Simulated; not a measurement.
# Ga2Cu, a composed functional: a self-consistent calculation at fixed positions

Program: an electronic-structure code (development build), plane waves with its own PAW datasets. The cell is strained, with displaced atoms. It was generated, and needn't be a real material.

## Input

Lengths are in Å, energies in eV and positions fractional. Keys for the starting density, mixing and convergence are left out.

```yaml
crystal:
  lattice:
    - [2.79594, 0.00757, 0.023559]
    - [0.00757, 2.771919, -0.046598]
    - [0.048609, -0.096144, 5.69704]
  atoms:
    - { symbol: Ga, position: [0.481004, 0.482971, 0.312367] }
    - { symbol: Ga, position: [0.540634, 0.58002, 0.743856] }
    - { symbol: Cu, position: [0.926876, 0.02574, 0.98448], spin: 1.0 }
kpoints:
  mp_grid: { grid: [4, 4, 2], shift: [0, 0, 0] }
magnetization:
  spin_polarized: true
scf:
  occupations: { method: fermi_dirac }
hamiltonian:
  pseudopotentials: { kind: paw }
  xc:
    exchange: pbe
    correlation: pbe
    exx: { coeff: 0.301, omega: 0.177 }
basis:
  ecutwfc: 420
```

## Result

The hybrid ran on the mesh above. Its free energy and density were then corrected to a 6×6×3 mesh, by adding the change that a PBE run showed between the two meshes.

- Free energy: -14190.9223 eV per cell, -4730.3074 eV per atom (its zero depends on the PAW datasets)
- Valence electrons: 45
- k-points at the start of the run: 20
- Spin: collinear, with every site's spin moment under 0.01 μB

Electrons near each atom are the smooth valence density's integral over a sphere (radii in Å: Ga 1.40, Cu 1.40). The spheres may overlap, only waves up to 11 Å⁻¹ are summed, and the values aren't ionic charges.

| Atom | Electrons |
|---|---|
| Ga 1 | 12.04 |
| Ga 2 | 12.42 |
| Cu 3 | 19.01 |

Long-wave Fourier components of the smooth valence density, as its integral over the cell times exp(-iG·r), in electrons:

| h k l | d, Å | Re | Im |
|---|---|---|---|
| 0 0 1 | 5.694 | 12.6 | 2.58 |
| 0 0 2 | 2.847 | -1.00 | 8.33 |
| 1 0 0 | 2.796 | -4.44 | 7.48 |
| 0 1 0 | 2.771 | -2.34 | 1.01 |
| 1 0 1 | 2.527 | 11.8 | 7.01 |
| 0 1 -1 | 2.525 | 21.1 | -3.60 |
| 1 0 -1 | 2.493 | 18.8 | 5.43 |
| 0 1 1 | 2.459 | 11.8 | -0.29 |
| 0 1 -2 | 2.020 | 21.0 | -2.42 |
| 1 0 2 | 2.012 | 21.3 | 1.46 |
| 1 0 -2 | 1.978 | 21.6 | 6.07 |
| 1 1 0 | 1.974 | 22.5 | 0.14 |
| 1 -1 0 | 1.962 | 22.6 | 8.29 |
| 0 1 2 | 1.953 | 22.6 | -6.64 |

This state isn't known to be the ground state.
